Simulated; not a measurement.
# Al2P2Ir, r2SCAN: a self-consistent calculation at fixed positions

Program: an electronic-structure code (development build), plane waves with its own PAW datasets. The cell is a crystal's, with a point defect. It was generated, and needn't be a real material.

## Input

Lengths are in Å, energies in eV and positions fractional. Keys for the starting density, mixing and convergence are left out.

```yaml
crystal:
  lattice:
    - [-2.859545, 5.683986, 2.842348]
    - [2.854297, -0.00344, 2.843981]
    - [2.854077, 2.840869, -0.00322]
  atoms:
    - { symbol: Al, position: [0.043591, 0.043706, 0.970494] }
    - { symbol: Al, position: [0.504668, 0.492136, 0.982655] }
    - { symbol: P, position: [0.11107, 0.319644, 0.26913] }
    - { symbol: P, position: [0.608157, 0.854868, 0.244433] }
    - { symbol: Ir, position: [0.755475, 0.324635, 0.459665] }
kpoints:
  mp_grid: { grid: [3, 5, 6], shift: [0.5, 0.5, 0.5] }
magnetization:
  spin_polarized: false
scf:
  occupations: { method: cold, width: 0.0606 }
  lower_state_search: "off"
hamiltonian:
  pseudopotentials: { kind: paw }
  xc: r2scan
basis:
  ecutwfc: 500
```

## Result

- Free energy: -14548.2914 eV per cell, -2909.6583 eV per atom (its zero depends on the PAW datasets)
- Energy extrapolated to zero smearing: -14548.2913 eV per cell
- Valence electrons: 33
- k-points at the start of the run: 45
- Spin: not polarised

Electrons near each atom are the smooth valence density's integral over a sphere (radii in Å: Al 1.40, P 1.39, Ir 1.40). The spheres may overlap, only waves up to 11 Å⁻¹ are summed, and the values aren't ionic charges.

| Atom | Electrons |
|---|---|
| Al 1 | 2.24 |
| Al 2 | 2.19 |
| P 3 | 4.93 |
| P 4 | 5.01 |
| Ir 5 | 16.21 |

Long-wave Fourier components of the smooth valence density, as its integral over the cell times exp(-iG·r), in electrons:

| h k l | d, Å | Re | Im |
|---|---|---|---|
| 1 0 0 | 6.577 | 0.38 | 14.5 |
| 0 1 1 | 3.439 | 2.28 | 10.6 |
| 0 1 0 | 3.433 | -4.76 | -10.5 |
| 1 0 1 | 3.430 | 2.09 | -10.8 |
| 1 -1 0 | 3.290 | -8.01 | -0.52 |
| 0 0 1 | 3.290 | -9.47 | -6.87 |
| 2 0 0 | 3.289 | -8.82 | -3.87 |
| 1 1 1 | 3.285 | -10.6 | 6.66 |
| 1 -1 -1 | 2.856 | 6.82 | 1.95 |
| 1 1 0 | 2.845 | 5.98 | -5.95 |
| 2 0 1 | 2.842 | 6.85 | 1.10 |
| 1 0 -1 | 2.616 | -2.48 | -8.16 |
| 2 -1 0 | 2.616 | 3.84 | -8.19 |
| 2 1 1 | 2.608 | -2.42 | -8.23 |

This state isn't known to be the ground state.
